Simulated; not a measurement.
# P4Tm2, PBE: a self-consistent calculation at fixed positions

Program: an electronic-structure code (development build), plane waves with its own PAW datasets. The cell is a known structure type with other elements put in, at an estimated volume. It was generated, and needn't be a real material.

## Input

Lengths are in Å, energies in eV and positions fractional. Keys for the starting density, mixing and convergence are left out.

```yaml
crystal:
  lattice:
    - [7.78005948, 0.0, 0.0]
    - [-1.94501537, 3.3688697, 0.0]
    - [0.0, 0.0, 4.19958187]
  atoms:
    - { symbol: P, position: [0.16665, 0.6667, 0.5] }
    - { symbol: P, position: [0.66665, 0.6667, 0.5] }
    - { symbol: P, position: [0.3333, 0.3333, 0.5] }
    - { symbol: P, position: [0.8333, 0.3333, 0.5] }
    - { symbol: Tm, position: [0.0, 0.0, 0.0] }
    - { symbol: Tm, position: [0.5, 0.0, 0.0] }
kpoints:
  mp_grid: { grid: [3, 5, 4], shift: [0.5, 0.5, 0.5] }
magnetization:
  spin_polarized: true
scf:
  occupations: { method: fermi_dirac }
hamiltonian:
  pseudopotentials: { kind: paw }
  xc: pbe
basis:
  ecutwfc: 420
```

## Result

- Free energy: -28849.3276 eV per cell, -4808.2213 eV per atom (its zero depends on the PAW datasets)
- Energy extrapolated to zero smearing: -28849.1108 eV per cell
- Valence electrons: 66
- k-points at the start of the run: 30 (the crystal's symmetry wasn't imposed)
- Spin: collinear
- Total spin moment of the cell: about 0.0 μB

Electrons near each atom are the smooth valence density's integral over a sphere (radii in Å: P 1.39, Tm 1.40). The spheres may overlap, only waves up to 11 Å⁻¹ are summed, and the values aren't ionic charges. The spin moments are the program's own, from other spheres that don't overlap.

| Atom | Electrons | Spin moment, μB |
|---|---|---|
| P 1 | 4.94 | 0.00 |
| P 2 | 4.94 | 0.00 |
| P 3 | 4.94 | 0.00 |
| P 4 | 4.94 | 0.00 |
| Tm 5 | 20.85 | -1.20 |
| Tm 6 | 20.85 | 1.20 |

Long-wave Fourier components of the smooth valence density, as its integral over the cell times exp(-iG·r), in electrons:

| h k l | d, Å | Re | Im |
|---|---|---|---|
| 0 0 1 | 4.200 | 25.0 | 0.00 |
| 0 1 0 | 3.369 | 29.1 | 0.00 |
| 2 -1 0 | 3.369 | 29.1 | 0.00 |
| 2 0 0 | 3.369 | 29.1 | 0.00 |
| 0 1 1 | 2.628 | 31.5 | 0.00 |
| 0 1 -1 | 2.628 | 31.5 | 0.00 |
| 2 -1 1 | 2.628 | 31.5 | 0.00 |
| 2 -1 -1 | 2.628 | 31.5 | 0.00 |
| 2 0 1 | 2.628 | 31.5 | 0.00 |
| 2 0 -1 | 2.628 | 31.5 | 0.00 |
| 0 0 2 | 2.100 | 25.8 | 0.00 |
| 2 -2 0 | 1.945 | 23.8 | 0.00 |
| 2 1 0 | 1.945 | 23.8 | 0.00 |
| 4 -1 0 | 1.945 | 23.8 | 0.00 |

This state isn't known to be the ground state. An open f shell has many self-consistent states, and a run often ends in a higher one.
